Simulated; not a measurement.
# As4B2Rb6, r2SCAN: a self-consistent calculation at fixed positions

Program: an electronic-structure code (development build), plane waves with its own PAW datasets. The cell matches entry 8103899 of the Crystallography Open Database, at 0.992 times its volume per atom.

## Input

Lengths are in Å, energies in eV and positions fractional. Keys for the starting density, mixing and convergence are left out.

```yaml
crystal:
  lattice:
    - [4.873122, 4.709005, 0.0]
    - [4.873122, -4.709005, 0.0]
    - [3.460993, 0.0, -8.980108]
  atoms:
    - { symbol: As, position: [0.0956, 0.6534, 0.6431] }
    - { symbol: As, position: [0.3466, 0.9044, 0.8569] }
    - { symbol: As, position: [0.9044, 0.3466, 0.3569] }
    - { symbol: As, position: [0.6534, 0.0956, 0.1431] }
    - { symbol: B, position: [0.22, 0.78, 0.75] }
    - { symbol: B, position: [0.78, 0.22, 0.25] }
    - { symbol: Rb, position: [0.1523, 0.8477, 0.25] }
    - { symbol: Rb, position: [0.8477, 0.1523, 0.75] }
    - { symbol: Rb, position: [0.346, 0.2414, 0.5181] }
    - { symbol: Rb, position: [0.7586, 0.654, 0.9819] }
    - { symbol: Rb, position: [0.654, 0.7586, 0.4819] }
    - { symbol: Rb, position: [0.2414, 0.346, 0.0181] }
kpoints:
  mp_grid: { grid: [3, 3, 2], shift: [0.5, 0.5, 0.0] }
magnetization:
  spin_polarized: false
scf:
  occupations: { method: gaussian, width: 0.1808 }
  lower_state_search: "off"
hamiltonian:
  pseudopotentials: { kind: paw }
  xc: r2scan
basis:
  ecutwfc: 500
```

## Result

- Free energy: -39445.1909 eV per cell, -3287.0992 eV per atom (its zero depends on the PAW datasets)
- Energy extrapolated to zero smearing: -39445.1909 eV per cell
- Valence electrons: 120
- k-points at the start of the run: 8
- Spin: not polarised

Electrons near each atom are the smooth valence density's integral over a sphere (radii in Å: As 1.40, B 1.15, Rb 1.40). The spheres may overlap, only waves up to 11 Å⁻¹ are summed, and the values aren't ionic charges.

| Atom | Electrons |
|---|---|
| As 1 | 14.29 |
| As 2 | 14.29 |
| As 3 | 14.29 |
| As 4 | 14.29 |
| B 5 | 2.96 |
| B 6 | 2.96 |
| Rb 7 | 7.46 |
| Rb 8 | 7.46 |
| Rb 9 | 7.47 |
| Rb 10 | 7.47 |
| Rb 11 | 7.47 |
| Rb 12 | 7.47 |

Long-wave Fourier components of the smooth valence density, as its integral over the cell times exp(-iG·r), in electrons:

| h k l | d, Å | Re | Im |
|---|---|---|---|
| 0 1 0 | 6.542 | 9.02 | 0.00 |
| 1 0 0 | 6.542 | 9.02 | 0.00 |
| 0 1 1 | 6.090 | -7.78 | 0.00 |
| 1 0 1 | 6.090 | 7.78 | 0.00 |
| 0 1 -1 | 4.737 | 35.9 | 0.00 |
| 1 0 -1 | 4.737 | -35.9 | 0.00 |
| 1 -1 0 | 4.709 | -36.0 | 0.00 |
| 1 1 0 | 4.547 | -4.84 | 0.00 |
| 0 0 2 | 4.490 | -3.92 | 0.00 |
| 0 1 2 | 4.250 | -13.4 | 0.00 |
| 1 0 2 | 4.250 | -13.4 | 0.00 |
| 1 -1 1 | 4.170 | 5.59 | 0.00 |
| 1 -1 -1 | 4.170 | -5.59 | 0.00 |
| 1 1 2 | 3.992 | 16.1 | 0.00 |

This state isn't known to be the ground state.
